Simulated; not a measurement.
# O2F, a composed functional: a self-consistent calculation at fixed positions

Program: an electronic-structure code (development build), plane waves with its own PAW datasets. The system is an isolated atom, molecule or cluster in a periodic box.

## Input

Lengths are in Å, energies in eV and positions fractional. Keys for the starting density, mixing and convergence are left out.

```yaml
crystal:
  lattice:
    - [13.264653, 0.0, 0.0]
    - [0.0, 13.264653, 0.0]
    - [0.0, 0.0, 13.264653]
  atoms:
    - { symbol: O, position: [0.5, 0.5, 0.5] }
    - { symbol: O, position: [0.5, 0.5, 0.580950516] }
    - { symbol: F, position: [0.5, 0.5, 0.407917107] }
kpoints:
  mp_grid: { grid: [1, 1, 1], shift: [0.0, 0.0, 0.0] }
magnetization:
  spin_polarized: false
scf:
  occupations: { method: fermi_dirac }
  lower_state_search: "off"
hamiltonian:
  pseudopotentials: { kind: paw }
  xc:
    exchange: { pbe: { weight: 1.0, kappa: 0.576, mu: 0.1241 } }
    correlation: pbe
total_charge: 1
basis:
  ecutwfc: 420
```

## Result

- Free energy: -1892.2752 eV per cell, -630.7584 eV per atom (its zero depends on the PAW datasets)
- Energy extrapolated to zero smearing: -1892.1174 eV per cell
- Valence electrons: 18
- k-points at the start of the run: 1
- Spin: not polarised

Electrons near each atom are the smooth valence density's integral over a sphere (radii in Å: O 0.95, F 0.96). The spheres may overlap, only waves up to 11 Å⁻¹ are summed, and the values aren't ionic charges.

| Atom | Electrons |
|---|---|
| O 1 | 6.93 |
| O 2 | 6.31 |
| F 3 | 6.88 |

Long-wave Fourier components of the smooth valence density, as its integral over the cell times exp(-iG·r), in electrons:

| h k l | d, Å | Re | Im |
|---|---|---|---|
| 0 0 1 | 13.265 | -15.9 | -0.84 |
| 0 1 0 | 13.265 | -17.7 | 0.00 |
| 1 0 0 | 13.265 | -17.7 | 0.00 |
| 0 1 1 | 9.380 | 15.7 | 0.84 |
| 0 1 -1 | 9.380 | 15.7 | -0.84 |
| 1 0 1 | 9.380 | 15.7 | 0.84 |
| 1 0 -1 | 9.380 | 15.7 | -0.84 |
| 1 1 0 | 9.380 | 17.4 | 0.00 |
| 1 -1 0 | 9.380 | 17.4 | 0.00 |
| 1 1 1 | 7.658 | -15.4 | -0.83 |
| 1 1 -1 | 7.658 | -15.4 | 0.83 |
| 1 -1 1 | 7.658 | -15.4 | -0.83 |
| 1 -1 -1 | 7.658 | -15.4 | 0.83 |
| 0 0 2 | 6.632 | 10.6 | 1.22 |

This state isn't known to be the ground state.
